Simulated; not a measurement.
# Cs2Sm2Mn2Se6, PBE: a self-consistent calculation at fixed positions

Program: an electronic-structure code (development build), plane waves with its own PAW datasets. The cell is a slab in vacuum. It was generated, and needn't be a real material.

## Input

Lengths are in Å, energies in eV and positions fractional. Keys for the starting density, mixing and convergence are left out.

```yaml
crystal:
  lattice:
    - [8.205112, 0.0, 0.0]
    - [-0.222843, -12.012955, 0.0]
    - [0.0, 0.0, 11.05216]
  atoms:
    - { symbol: Cs, position: [0.40865, 0.307722, 0.217338] }
    - { symbol: Cs, position: [0.391935, 0.835, 0.221454] }
    - { symbol: Sm, position: [0.883069, 0.089785, 0.236649] }
    - { symbol: Sm, position: [0.975328, 0.517239, 0.049732] }
    - { symbol: Mn, position: [0.957691, 0.363716, 0.328361] }
    - { symbol: Mn, position: [0.866324, 0.793072, 0.128831] }
    - { symbol: Se, position: [0.200801, 0.08176, 0.06301] }
    - { symbol: Se, position: [0.676602, 0.605729, 0.1477] }
    - { symbol: Se, position: [0.753562, 0.96015, 0.02961] }
    - { symbol: Se, position: [0.124126, 0.567117, 0.279038] }
    - { symbol: Se, position: [0.838198, 0.279597, 0.109927] }
    - { symbol: Se, position: [0.976483, 0.872748, 0.319154] }
kpoints:
  mp_grid: { grid: [3, 2, 1], shift: [0.0, 0.5, 0.0] }
magnetization:
  spin_polarized: false
scf:
  occupations: { method: fermi_dirac }
  lower_state_search: "off"
hamiltonian:
  pseudopotentials: { kind: paw }
  xc: pbe
basis:
  ecutwfc: 420
```

## Result

- Free energy: -68433.4356 eV per cell, -5702.7863 eV per atom (its zero depends on the PAW datasets)
- Energy extrapolated to zero smearing: -68432.1934 eV per cell
- Valence electrons: 176
- k-points at the start of the run: 3
- Spin: not polarised

Electrons near each atom are the smooth valence density's integral over a sphere (radii in Å: Cs 1.40, Sm 1.40, Mn 1.40, Se 1.40). The spheres may overlap, only waves up to 11 Å⁻¹ are summed, and the values aren't ionic charges.

| Atom | Electrons |
|---|---|
| Cs 1 | 6.68 |
| Cs 2 | 6.68 |
| Sm 3 | 13.66 |
| Sm 4 | 13.64 |
| Mn 5 | 13.81 |
| Mn 6 | 14.02 |
| Se 7 | 14.74 |
| Se 8 | 14.85 |
| Se 9 | 14.84 |
| Se 10 | 14.83 |
| Se 11 | 14.94 |
| Se 12 | 14.92 |

Long-wave Fourier components of the smooth valence density, as its integral over the cell times exp(-iG·r), in electrons:

| h k l | d, Å | Re | Im |
|---|---|---|---|
| 0 1 0 | 12.013 | 3.77 | 4.16 |
| 0 0 1 | 11.052 | 63.5 | -119 |
| 1 0 0 | 8.204 | 67.7 | 36.0 |
| 0 1 1 | 8.133 | 15.0 | 4.45 |
| 0 1 -1 | 8.133 | 5.73 | -4.64 |
| 1 -1 0 | 6.834 | 3.24 | 8.65 |
| 1 1 0 | 6.717 | -9.01 | 1.65 |
| 1 0 1 | 6.587 | 29.7 | -20.1 |
| 1 0 -1 | 6.587 | -10.1 | 73.4 |
| 0 2 0 | 6.006 | 16.4 | 4.80 |
| 1 -1 1 | 5.812 | 16.9 | -3.95 |
| 1 -1 -1 | 5.812 | 4.15 | -1.24 |
| 1 1 1 | 5.740 | -12.7 | -12.7 |
| 1 1 -1 | 5.740 | -18.3 | -6.53 |

This state isn't known to be the ground state.
